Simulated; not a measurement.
# GaCo3N, a composed functional: a self-consistent calculation at fixed positions

Program: an electronic-structure code (development build), plane waves with its own PAW datasets. The cell is a known structure type with other elements put in, at an estimated volume. It was generated, and needn't be a real material.

## Input

Lengths are in Å, energies in eV and positions fractional. Keys for the starting density, mixing and convergence are left out.

```yaml
crystal:
  lattice:
    - [3.78154953, 0.0, 0.0]
    - [0.0, 3.78154953, 0.0]
    - [0.0, 0.0, 3.78154953]
  atoms:
    - { symbol: Ga, position: [0.0, 0.0, 0.0], spin: 0.0 }
    - { symbol: Co, position: [0.0, 0.5, 0.5], spin: 3.0 }
    - { symbol: Co, position: [0.5, 0.0, 0.5], spin: 3.0 }
    - { symbol: Co, position: [0.5, 0.5, 0.0], spin: 3.0 }
    - { symbol: "N", position: [0.5, 0.5, 0.5], spin: 0.0 }
kpoints:
  mp_grid: { grid: [5, 5, 5], shift: [0, 0, 0] }
magnetization:
  spin_polarized: true
scf:
  occupations: { method: cold, width: 0.1847 }
hamiltonian:
  pseudopotentials: { kind: paw }
  xc: { exchange: pbe, correlation: pbe, exx: { coeff: 0.43 } }
basis:
  ecutwfc: 420
```

## Result

- Free energy: -19538.8237 eV per cell, -3907.7647 eV per atom (its zero depends on the PAW datasets)
- Energy extrapolated to zero smearing: -19538.8236 eV per cell
- Valence electrons: 69
- k-points at the start of the run: 10
- Spin: collinear
- Total spin moment of the cell: about 5.2 μB

Electrons near each atom are the smooth valence density's integral over a sphere (radii in Å: Ga 1.40, Co 1.39, N 1.02). The spheres may overlap, only waves up to 11 Å⁻¹ are summed, and the values aren't ionic charges. The spin moments are the program's own, from other spheres that don't overlap.

| Atom | Electrons | Spin moment, μB |
|---|---|---|
| Ga 1 | 12.34 | -0.27 |
| Co 2 | 17.17 | 2.16 |
| Co 3 | 17.38 | 1.43 |
| Co 4 | 17.19 | 2.12 |
| N 5 | 5.37 | -0.14 |

Long-wave Fourier components of the smooth valence density, as its integral over the cell times exp(-iG·r), in electrons:

| h k l | d, Å | Re | Im |
|---|---|---|---|
| 0 0 1 | 3.781 | -7.66 | 0.00 |
| 0 1 0 | 3.781 | -7.46 | 0.00 |
| 1 0 0 | 3.781 | -7.70 | 0.00 |
| 0 1 1 | 2.674 | -0.31 | 0.00 |
| 0 1 -1 | 2.674 | -0.31 | 0.00 |
| 1 0 1 | 2.674 | -0.05 | 0.00 |
| 1 0 -1 | 2.674 | -0.05 | 0.00 |
| 1 1 0 | 2.674 | -0.32 | 0.00 |
| 1 -1 0 | 2.674 | -0.27 | 0.00 |
| 1 1 1 | 2.183 | 35.8 | 0.00 |
| 1 1 -1 | 2.183 | 35.8 | 0.00 |
| 1 -1 1 | 2.183 | 35.9 | 0.00 |
| 1 -1 -1 | 2.183 | 35.9 | 0.00 |
| 0 0 2 | 1.891 | 35.9 | 0.00 |

This state isn't known to be the ground state.
